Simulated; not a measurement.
# TlCs2F6Ti, BLYP +U: a self-consistent calculation at fixed positions

Program: an electronic-structure code (development build), plane waves with its own PAW datasets. The cell is a known structure type with other elements put in, at an estimated volume. It was generated, and needn't be a real material.

## Input

Lengths are in Å, energies in eV and positions fractional. Keys for the starting density, mixing and convergence are left out.

```yaml
crystal:
  lattice:
    - [0.0, 4.67624163, 4.67624163]
    - [4.67624163, 0.0, 4.67624163]
    - [4.67624163, 4.67624163, 0.0]
  atoms:
    - { symbol: Tl, position: [0.5, 0.5, 0.5] }
    - { symbol: Cs, position: [0.25, 0.25, 0.25] }
    - { symbol: Cs, position: [0.75, 0.75, 0.75] }
    - { symbol: F, position: [0.782, 0.218, 0.218] }
    - { symbol: F, position: [0.218, 0.782, 0.218] }
    - { symbol: F, position: [0.218, 0.782, 0.782] }
    - { symbol: F, position: [0.782, 0.218, 0.782] }
    - { symbol: F, position: [0.218, 0.218, 0.782] }
    - { symbol: F, position: [0.782, 0.782, 0.218] }
    - { symbol: Ti, position: [0.0, 0.0, 0.0] }
kpoints:
  mp_grid: { grid: [4, 4, 4], shift: [0.0, 0.0, 0.0] }
magnetization:
  spin_polarized: false
scf:
  occupations: { method: fermi_dirac }
  lower_state_search: "off"
hamiltonian:
  pseudopotentials: { kind: paw }
  xc: blyp
  hubbard:
    projectors: all-electron-ortho-atomic
    sites: [{ species: Ti, l: d, u_eff: 1.45 }]
basis:
  ecutwfc: 420
```

## Result

- Free energy: -30232.8577 eV per cell, -3023.2858 eV per atom (its zero depends on the PAW datasets)
- Energy extrapolated to zero smearing: -30232.7231 eV per cell
- Valence electrons: 85
- k-points at the start of the run: 8
- Spin: not polarised

Electrons near each atom are the smooth valence density's integral over a sphere (radii in Å: Tl 1.40, Cs 1.40, F 0.96, Ti 1.40). The spheres may overlap, only waves up to 11 Å⁻¹ are summed, and the values aren't ionic charges.

| Atom | Electrons |
|---|---|
| Tl 1 | 11.17 |
| Cs 2 | 6.68 |
| Cs 3 | 6.68 |
| F 4 | 6.69 |
| F 5 | 6.69 |
| F 6 | 6.69 |
| F 7 | 6.69 |
| F 8 | 6.69 |
| F 9 | 6.69 |
| Ti 10 | 11.15 |

Eigenvalues of the Hubbard occupation matrices (for one spin):

- Ti 10 3d: 0.18 0.18 0.24 0.24 0.24

Long-wave Fourier components of the smooth valence density, as its integral over the cell times exp(-iG·r), in electrons:

| h k l | d, Å | Re | Im |
|---|---|---|---|
| 0 0 1 | 5.400 | 7.33 | 0.00 |
| 0 1 0 | 5.400 | 7.33 | 0.00 |
| 1 0 0 | 5.400 | 7.33 | 0.00 |
| 1 1 1 | 5.400 | 7.33 | 0.00 |
| 0 1 1 | 4.676 | 21.9 | 0.00 |
| 1 0 1 | 4.676 | 21.9 | 0.00 |
| 1 1 0 | 4.676 | 21.9 | 0.00 |
| 1 2 1 | 3.307 | 12.7 | 0.00 |
| 2 1 1 | 3.307 | 12.7 | 0.00 |
| 0 1 -1 | 3.307 | 12.7 | 0.00 |
| 1 0 -1 | 3.307 | 12.7 | 0.00 |
| 1 1 2 | 3.307 | 12.7 | 0.00 |
| 1 -1 0 | 3.307 | 12.7 | 0.00 |
| 0 1 2 | 2.820 | -1.46 | 0.00 |

This state isn't known to be the ground state.
